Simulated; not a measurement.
# Tl6Li7Sb, r2SCAN: a self-consistent calculation at fixed positions

Program: an electronic-structure code (development build), plane waves with its own PAW datasets. The cell is a known structure type with other elements put in, at an estimated volume. It was generated, and needn't be a real material.

## Input

Lengths are in Å, energies in eV and positions fractional. Keys for the starting density, mixing and convergence are left out.

```yaml
crystal:
  lattice:
    - [6.676485, 0.0, 0.0]
    - [-3.338243, 5.782012, 0.0]
    - [0.0, -3.854671, 6.224619]
  atoms:
    - { symbol: Tl, position: [0.402, 0.194, 0.246] }
    - { symbol: Tl, position: [0.052, 0.454, 0.246] }
    - { symbol: Tl, position: [0.792, 0.844, 0.246] }
    - { symbol: Li, position: [0.44, 0.58, 0.33] }
    - { symbol: Li, position: [0.75, 0.19, 0.33] }
    - { symbol: Li, position: [0.14, 0.89, 0.33] }
    - { symbol: Tl, position: [0.888, 0.516, 0.754] }
    - { symbol: Tl, position: [0.238, 0.126, 0.754] }
    - { symbol: Tl, position: [0.628, 0.866, 0.754] }
    - { symbol: Li, position: [0.53, 0.45, 0.67] }
    - { symbol: Li, position: [0.22, 0.75, 0.67] }
    - { symbol: Li, position: [0.92, 0.14, 0.67] }
    - { symbol: Li, position: [0.67, 0.34, 0.01] }
    - { symbol: Sb, position: [0.0, 0.0, 0.0] }
kpoints:
  mp_grid: { grid: [3, 4, 3], shift: [0.5, 0.5, 0.5] }
magnetization:
  spin_polarized: false
scf:
  occupations: { method: cold, width: 0.1463 }
  lower_state_search: "off"
hamiltonian:
  pseudopotentials: { kind: paw }
  xc: r2scan
basis:
  ecutwfc: 500
```

## Result

- Free energy: -76675.1522 eV per cell, -5476.7966 eV per atom (its zero depends on the PAW datasets)
- Energy extrapolated to zero smearing: -76675.1500 eV per cell
- Valence electrons: 114
- k-points at the start of the run: 18
- Spin: not polarised

Electrons near each atom are the smooth valence density's integral over a sphere (radii in Å: Tl 1.40, Li 1.40, Sb 1.40). The spheres may overlap, only waves up to 11 Å⁻¹ are summed, and the values aren't ionic charges.

| Atom | Electrons |
|---|---|
| Tl 1 | 11.66 |
| Tl 2 | 11.66 |
| Tl 3 | 11.66 |
| Li 4 | 3.56 |
| Li 5 | 3.56 |
| Li 6 | 3.56 |
| Tl 7 | 11.65 |
| Tl 8 | 11.65 |
| Tl 9 | 11.65 |
| Li 10 | 3.57 |
| Li 11 | 3.56 |
| Li 12 | 3.56 |
| Li 13 | 3.13 |
| Sb 14 | 13.85 |

Long-wave Fourier components of the smooth valence density, as its integral over the cell times exp(-iG·r), in electrons:

| h k l | d, Å | Re | Im |
|---|---|---|---|
| 0 0 1 | 6.225 | 9.71 | -0.17 |
| 0 1 -1 | 5.523 | 16.3 | -5.68 |
| 1 -1 0 | 5.523 | 16.3 | -5.68 |
| 1 0 0 | 5.523 | 16.3 | 5.69 |
| 0 1 0 | 4.916 | 13.6 | -4.37 |
| 1 0 -1 | 4.916 | 13.6 | 4.36 |
| 1 -1 1 | 4.916 | 13.6 | -4.37 |
| 1 -1 -1 | 3.632 | 7.41 | -1.06 |
| 0 1 -2 | 3.632 | 7.44 | -1.08 |
| 1 0 1 | 3.632 | 7.43 | 1.07 |
| 1 1 -1 | 3.338 | -15.8 | 0.00 |
| 1 -2 1 | 3.338 | -15.8 | 0.00 |
| 2 -1 0 | 3.338 | -15.8 | 0.00 |
| 0 1 1 | 3.137 | 4.83 | 0.50 |

This state isn't known to be the ground state.
